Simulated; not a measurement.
# Sn2H12K4O12, a composed functional: a self-consistent calculation at fixed positions

Program: an electronic-structure code (development build), plane waves with its own PAW datasets. The cell is strained, with displaced atoms. It was generated, and needn't be a real material.

## Input

Lengths are in Å, energies in eV and positions fractional. Keys for the starting density, mixing and convergence are left out.

```yaml
crystal:
  lattice:
    - [3.340808, 5.782122, 4.3e-05]
    - [-3.37283, 1.945891, 4.328023]
    - [6.727685, -3.881317, 4.309628]
  atoms:
    - { symbol: Sn, position: [0.001588, 0.002771, 0.000378] }
    - { symbol: Sn, position: [0.5024, 0.497705, 0.498572] }
    - { symbol: H, position: [0.217957, 0.37986, 0.017734] }
    - { symbol: H, position: [0.721046, 0.877468, 0.518939] }
    - { symbol: H, position: [0.217964, 0.81985, 0.578196] }
    - { symbol: H, position: [0.719792, 0.311079, 0.079741] }
    - { symbol: H, position: [0.062177, 0.094807, 0.297695] }
    - { symbol: H, position: [0.5611, 0.593139, 0.797447] }
    - { symbol: H, position: [0.277729, 0.1216, 0.481318] }
    - { symbol: H, position: [0.777376, 0.626038, 0.980603] }
    - { symbol: H, position: [0.277486, 0.685699, 0.923506] }
    - { symbol: H, position: [0.78001, 0.182909, 0.420626] }
    - { symbol: H, position: [0.438283, 0.401757, 0.199861] }
    - { symbol: H, position: [0.940553, 0.90604, 0.702947] }
    - { symbol: K, position: [0.998637, 0.575499, 0.288271] }
    - { symbol: K, position: [0.498499, 0.073185, 0.786814] }
    - { symbol: K, position: [0.999703, 0.428253, 0.714322] }
    - { symbol: K, position: [0.501935, 0.926795, 0.213238] }
    - { symbol: O, position: [0.24997, 0.229952, 0.050347] }
    - { symbol: O, position: [0.74909, 0.724102, 0.54725] }
    - { symbol: O, position: [0.312203, 0.786316, 0.48823] }
    - { symbol: O, position: [0.80867, 0.281919, 0.987685] }
    - { symbol: O, position: [0.440761, 0.537476, 0.739332] }
    - { symbol: O, position: [0.942847, 0.033437, 0.238741] }
    - { symbol: O, position: [0.251651, 0.27396, 0.452694] }
    - { symbol: O, position: [0.752025, 0.771066, 0.954711] }
    - { symbol: O, position: [0.188671, 0.714699, 0.010623] }
    - { symbol: O, position: [0.688237, 0.212767, 0.510264] }
    - { symbol: O, position: [0.055845, 0.962504, 0.76145] }
    - { symbol: O, position: [0.558313, 0.465322, 0.264591] }
kpoints:
  mp_grid: { grid: [3, 3, 2], shift: [0.0, 0.5, 0.5] }
magnetization:
  spin_polarized: false
scf:
  occupations: { method: fermi_dirac }
  lower_state_search: "off"
hamiltonian:
  pseudopotentials: { kind: paw }
  xc: { exchange: slater, correlation: lyp }
basis:
  ecutwfc: 420
```

## Result

- Free energy: -24314.3884 eV per cell, -810.4796 eV per atom (its zero depends on the PAW datasets)
- Energy extrapolated to zero smearing: -24314.3884 eV per cell
- Valence electrons: 148
- k-points at the start of the run: 9
- Spin: not polarised

Electrons near each atom are the smooth valence density's integral over a sphere (radii in Å: Sn 1.40, H 0.66, K 1.40, O 0.95). The spheres may overlap, only waves up to 11 Å⁻¹ are summed, and the values aren't ionic charges.

| Atom | Electrons |
|---|---|
| Sn 1 | 12.56 |
| Sn 2 | 12.59 |
| H 3 | 0.95 |
| H 4 | 0.96 |
| H 5 | 0.96 |
| H 6 | 0.98 |
| H 7 | 1.02 |
| H 8 | 1.03 |
| H 9 | 0.98 |
| H 10 | 1.12 |
| H 11 | 1.06 |
| H 12 | 0.99 |
| H 13 | 0.94 |
| H 14 | 1.10 |
| K 15 | 7.82 |
| K 16 | 7.82 |
| K 17 | 7.82 |
| K 18 | 7.82 |
| O 19 | 5.75 |
| O 20 | 5.76 |
| O 21 | 5.74 |
| O 22 | 5.76 |
| O 23 | 5.77 |
| O 24 | 5.77 |
| O 25 | 5.76 |
| O 26 | 5.80 |
| O 27 | 5.79 |
| O 28 | 5.77 |
| O 29 | 5.80 |
| O 30 | 5.75 |

Long-wave Fourier components of the smooth valence density, as its integral over the cell times exp(-iG·r), in electrons:

| h k l | d, Å | Re | Im |
|---|---|---|---|
| 0 0 1 | 8.656 | -0.12 | -0.28 |
| 1 0 0 | 6.678 | -0.06 | 0.20 |
| 0 1 -1 | 5.324 | 24.9 | 0.09 |
| 1 0 1 | 5.289 | 25.1 | -0.07 |
| 1 0 -1 | 5.286 | 25.1 | -0.42 |
| 0 0 2 | 4.328 | 16.5 | 0.54 |
| 1 -1 0 | 4.324 | 16.8 | -0.44 |
| 1 1 0 | 4.323 | 16.4 | 0.19 |
| 0 1 1 | 4.322 | 21.0 | -0.11 |
| 1 -1 1 | 4.164 | -0.04 | 0.13 |
| 1 1 -1 | 4.162 | -0.03 | -0.01 |
| 0 1 -2 | 3.887 | -0.07 | 0.17 |
| 1 0 2 | 3.633 | -0.35 | -0.05 |
| 1 0 -2 | 3.631 | -0.03 | 0.42 |

This state isn't known to be the ground state.
